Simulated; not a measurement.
# Mg4Al4F19Cl, r2SCAN: a self-consistent calculation at fixed positions

Program: an electronic-structure code (development build), plane waves with its own PAW datasets. The cell is a crystal's, with a point defect. It was generated, and needn't be a real material.

## Input

Lengths are in Å, energies in eV and positions fractional. Keys for the starting density, mixing and convergence are left out.

```yaml
crystal:
  lattice:
    - [-0.00505, 0.004802, 7.201537]
    - [3.682729, -9.356253, 1.791571]
    - [3.693392, 3.12457, 1.799869]
  atoms:
    - { symbol: Mg, position: [0.03217, 0.987981, 0.948087] }
    - { symbol: Mg, position: [0.011709, 0.487416, 0.477007] }
    - { symbol: Mg, position: [0.494846, 0.990864, 0.983203] }
    - { symbol: Mg, position: [0.517925, 0.479121, 0.467291] }
    - { symbol: Al, position: [0.233825, 0.265262, 0.771065] }
    - { symbol: Al, position: [0.234711, 0.751622, 0.26527] }
    - { symbol: Al, position: [0.736119, 0.246046, 0.750233] }
    - { symbol: Al, position: [0.729952, 0.777934, 0.280907] }
    - { symbol: F, position: [0.125642, 0.364648, 0.138907] }
    - { symbol: F, position: [0.156265, 0.870755, 0.628734] }
    - { symbol: F, position: [0.614224, 0.370055, 0.102537] }
    - { symbol: F, position: [0.611951, 0.864969, 0.578747] }
    - { symbol: F, position: [0.383349, 0.094087, 0.378095] }
    - { symbol: F, position: [0.376749, 0.613381, 0.840616] }
    - { symbol: F, position: [0.858611, 0.118766, 0.416697] }
    - { symbol: F, position: [0.857609, 0.609293, 0.835587] }
    - { symbol: F, position: [0.988366, 0.24376, 0.808989] }
    - { symbol: F, position: [0.013053, 0.7407, 0.219939] }
    - { symbol: F, position: [0.516018, 0.23329, 0.708548] }
    - { symbol: F, position: [0.514908, 0.759196, 0.261952] }
    - { symbol: F, position: [0.249359, 0.409604, 0.631771] }
    - { symbol: F, position: [0.237408, 0.896407, 0.107995] }
    - { symbol: F, position: [0.757086, 0.394556, 0.590489] }
    - { symbol: F, position: [0.740432, 0.913752, 0.13418] }
    - { symbol: F, position: [0.285054, 0.102836, 0.889564] }
    - { symbol: F, position: [0.258163, 0.594376, 0.379779] }
    - { symbol: Cl, position: [0.733984, 0.098778, 0.861009] }
    - { symbol: F, position: [0.743433, 0.616171, 0.41829] }
kpoints:
  mp_grid: { grid: [3, 2, 4], shift: [0.5, 0.5, 0.0] }
magnetization:
  spin_polarized: false
scf:
  occupations: { method: fermi_dirac }
  lower_state_search: "off"
hamiltonian:
  pseudopotentials: { kind: paw }
  xc: r2scan
basis:
  ecutwfc: 500
```

## Result

- Free energy: -26373.5228 eV per cell, -941.9115 eV per atom (its zero depends on the PAW datasets)
- Energy extrapolated to zero smearing: -26373.5228 eV per cell
- Valence electrons: 192
- k-points at the start of the run: 12
- Spin: not polarised

Electrons near each atom are the smooth valence density's integral over a sphere (radii in Å: Mg 1.40, Al 1.40, F 0.96, Cl 1.28). The spheres may overlap, only waves up to 11 Å⁻¹ are summed, and the values aren't ionic charges.

| Atom | Electrons |
|---|---|
| Mg 1 | 10.11 |
| Mg 2 | 10.25 |
| Mg 3 | 9.77 |
| Mg 4 | 9.81 |
| Al 5 | 4.07 |
| Al 6 | 3.90 |
| Al 7 | 5.83 |
| Al 8 | 6.66 |
| F 9 | 6.89 |
| F 10 | 6.90 |
| F 11 | 6.87 |
| F 12 | 6.97 |
| F 13 | 6.78 |
| F 14 | 6.77 |
| F 15 | 6.85 |
| F 16 | 6.78 |
| F 17 | 6.84 |
| F 18 | 6.85 |
| F 19 | 6.89 |
| F 20 | 6.88 |
| F 21 | 6.80 |
| F 22 | 6.80 |
| F 23 | 6.79 |
| F 24 | 6.82 |
| F 25 | 6.80 |
| F 26 | 6.79 |
| Cl 27 | 6.77 |
| F 28 | 6.77 |

Long-wave Fourier components of the smooth valence density, as its integral over the cell times exp(-iG·r), in electrons:

| h k l | d, Å | Re | Im |
|---|---|---|---|
| 0 1 0 | 9.524 | 1.65 | -0.10 |
| 1 0 0 | 6.476 | -5.64 | -1.09 |
| 1 1 0 | 6.234 | -1.59 | -2.38 |
| 0 1 -1 | 4.770 | 11.6 | -3.80 |
| 1 -1 0 | 4.768 | -6.08 | -2.06 |
| 1 0 1 | 4.766 | 4.59 | -5.40 |
| 0 2 0 | 4.762 | 20.5 | 4.73 |
| 0 0 1 | 4.582 | -5.67 | 2.38 |
| 1 -1 1 | 4.496 | 5.85 | -4.24 |
| 1 2 0 | 4.487 | 0.58 | -4.15 |
| 1 1 1 | 4.061 | 2.46 | 2.28 |
| 0 2 -1 | 4.006 | -9.27 | 1.25 |
| 0 1 1 | 3.692 | 53.4 | 0.15 |
| 1 -2 1 | 3.604 | 0.36 | -1.91 |

This state isn't known to be the ground state.
